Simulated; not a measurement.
# Rb3, PBE: a self-consistent calculation at fixed positions

Program: an electronic-structure code (development build), plane waves with its own PAW datasets. The system is an isolated atom, molecule or cluster in a periodic box.

## Input

Lengths are in Å, energies in eV and positions fractional. Keys for the starting density, mixing and convergence are left out.

```yaml
crystal:
  lattice:
    - [9.227397, 0.0, 0.0]
    - [0.0, 11.993497, 0.0]
    - [0.0, 0.0, 14.066687]
  atoms:
    - { symbol: Rb, position: [0.497476619, 0.498704004, 0.498780004], spin: 0.3333 }
    - { symbol: Rb, position: [0.411231917, 0.312696121, 0.724745275], spin: 0.3333 }
    - { symbol: Rb, position: [0.588768083, 0.687303879, 0.275254725], spin: 0.3333 }
kpoints:
  mp_grid: { grid: [1, 1, 1], shift: [0.0, 0.0, 0.0] }
magnetization:
  spin_polarized: true
scf:
  occupations: { method: fermi_dirac }
hamiltonian:
  pseudopotentials: { kind: paw }
  xc: pbe
basis:
  ecutwfc: 420
```

## Result

- Free energy: -9800.6212 eV per cell, -3266.8737 eV per atom (its zero depends on the PAW datasets)
- Energy extrapolated to zero smearing: -9800.5504 eV per cell
- Valence electrons: 27
- k-points at the start of the run: 1
- Spin: collinear, with every site's spin moment under 0.01 μB

Electrons near each atom are the smooth valence density's integral over a sphere (radii in Å: Rb 1.40). The spheres may overlap, only waves up to 11 Å⁻¹ are summed, and the values aren't ionic charges.

| Atom | Electrons |
|---|---|
| Rb 1 | 7.43 |
| Rb 2 | 7.43 |
| Rb 3 | 7.43 |

Long-wave Fourier components of the smooth valence density, as its integral over the cell times exp(-iG·r), in electrons:

| h k l | d, Å | Re | Im |
|---|---|---|---|
| 0 0 1 | 14.067 | -11.4 | -0.07 |
| 0 1 0 | 11.993 | -14.9 | -0.07 |
| 1 0 0 | 9.227 | -21.5 | -0.13 |
| 0 1 1 | 9.127 | 23.5 | 0.13 |
| 0 1 -1 | 9.127 | -5.53 | 0.00 |
| 1 0 1 | 7.715 | 17.7 | 0.18 |
| 1 0 -1 | 7.715 | 1.83 | 0.06 |
| 1 1 0 | 7.313 | 5.17 | 0.18 |
| 1 -1 0 | 7.313 | 19.7 | 0.06 |
| 0 0 2 | 7.033 | -6.71 | 0.11 |
| 1 1 1 | 6.489 | -20.9 | -0.23 |
| 1 1 -1 | 6.489 | 7.19 | -0.11 |
| 1 -1 1 | 6.489 | -0.88 | -0.11 |
| 1 -1 -1 | 6.489 | -17.4 | 0.00 |

This state isn't known to be the ground state.
